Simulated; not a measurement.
# Nd2Ga8Pb2Sn, r2SCAN: a self-consistent calculation at fixed positions

Program: an electronic-structure code (development build), plane waves with its own PAW datasets. The cell is a crystal's, with a point defect. It was generated, and needn't be a real material.

## Input

Lengths are in Å, energies in eV and positions fractional. Keys for the starting density, mixing and convergence are left out.

```yaml
crystal:
  lattice:
    - [4.496106, -0.099562, 0.025969]
    - [2.43643, -8.681814, 0.107098]
    - [-0.040645, 0.077852, -7.329385]
  atoms:
    - { symbol: Nd, position: [0.888114, 0.243891, 0.760347] }
    - { symbol: Nd, position: [0.113574, 0.760477, 0.256089] }
    - { symbol: Ga, position: [0.326301, 0.377623, 0.051476] }
    - { symbol: Ga, position: [0.705829, 0.624111, 0.554077] }
    - { symbol: Ga, position: [0.670462, 0.635575, 0.933937] }
    - { symbol: Ga, position: [0.312792, 0.379736, 0.451323] }
    - { symbol: Ga, position: [0.114902, 0.840901, 0.74151] }
    - { symbol: Ga, position: [0.931474, 0.147316, 0.255859] }
    - { symbol: Pb, position: [0.245289, 0.548453, 0.742154] }
    - { symbol: Pb, position: [0.790196, 0.455379, 0.260451] }
    - { symbol: Ga, position: [0.515988, 0.991994, 0.000125] }
    - { symbol: Ga, position: [0.493105, 0.004967, 0.513809] }
    - { symbol: Sn, position: [0.610221, 0.832615, 0.743853] }
kpoints:
  mp_grid: { grid: [4, 2, 3], shift: [0.5, 0.5, 0.0] }
magnetization:
  spin_polarized: false
scf:
  occupations: { method: gaussian, width: 0.2056 }
  lower_state_search: standard
hamiltonian:
  pseudopotentials: { kind: paw }
  xc: r2scan
basis:
  ecutwfc: 500
```

## Result

- Free energy: -74877.7936 eV per cell, -5759.8303 eV per atom (its zero depends on the PAW datasets)
- Energy extrapolated to zero smearing: -74877.4802 eV per cell
- Valence electrons: 174
- k-points at the start of the run: 12
- Spin: not polarised

Electrons near each atom are the smooth valence density's integral over a sphere (radii in Å: Nd 1.40, Ga 1.40, Pb 1.40, Sn 1.40). The spheres may overlap, only waves up to 11 Å⁻¹ are summed, and the values aren't ionic charges.

| Atom | Electrons |
|---|---|
| Nd 1 | 11.46 |
| Nd 2 | 11.45 |
| Ga 3 | 12.00 |
| Ga 4 | 12.53 |
| Ga 5 | 12.42 |
| Ga 6 | 12.10 |
| Ga 7 | 12.71 |
| Ga 8 | 11.81 |
| Pb 9 | 12.47 |
| Pb 10 | 12.34 |
| Ga 11 | 12.03 |
| Ga 12 | 12.07 |
| Sn 13 | 13.42 |

Long-wave Fourier components of the smooth valence density, as its integral over the cell times exp(-iG·r), in electrons:

| h k l | d, Å | Re | Im |
|---|---|---|---|
| 0 1 0 | 8.624 | -12.8 | 13.1 |
| 0 0 1 | 7.328 | -3.03 | 14.9 |
| 0 1 -1 | 5.644 | 26.5 | -5.64 |
| 0 1 1 | 5.527 | -23.6 | 4.66 |
| 1 1 0 | 4.395 | -11.4 | -5.24 |
| 0 2 0 | 4.312 | 6.67 | 9.02 |
| 1 0 0 | 4.302 | -11.9 | 4.60 |
| 1 1 -1 | 3.795 | -1.01 | 8.30 |
| 0 2 -1 | 3.751 | -0.39 | 7.99 |
| 1 1 1 | 3.743 | 4.08 | -7.92 |
| 1 0 -1 | 3.718 | -2.59 | 13.2 |
| 1 0 1 | 3.702 | -3.38 | -10.8 |
| 0 2 1 | 3.683 | -3.94 | -5.17 |
| 0 0 2 | 3.664 | -12.6 | -0.04 |

This state isn't known to be the ground state.
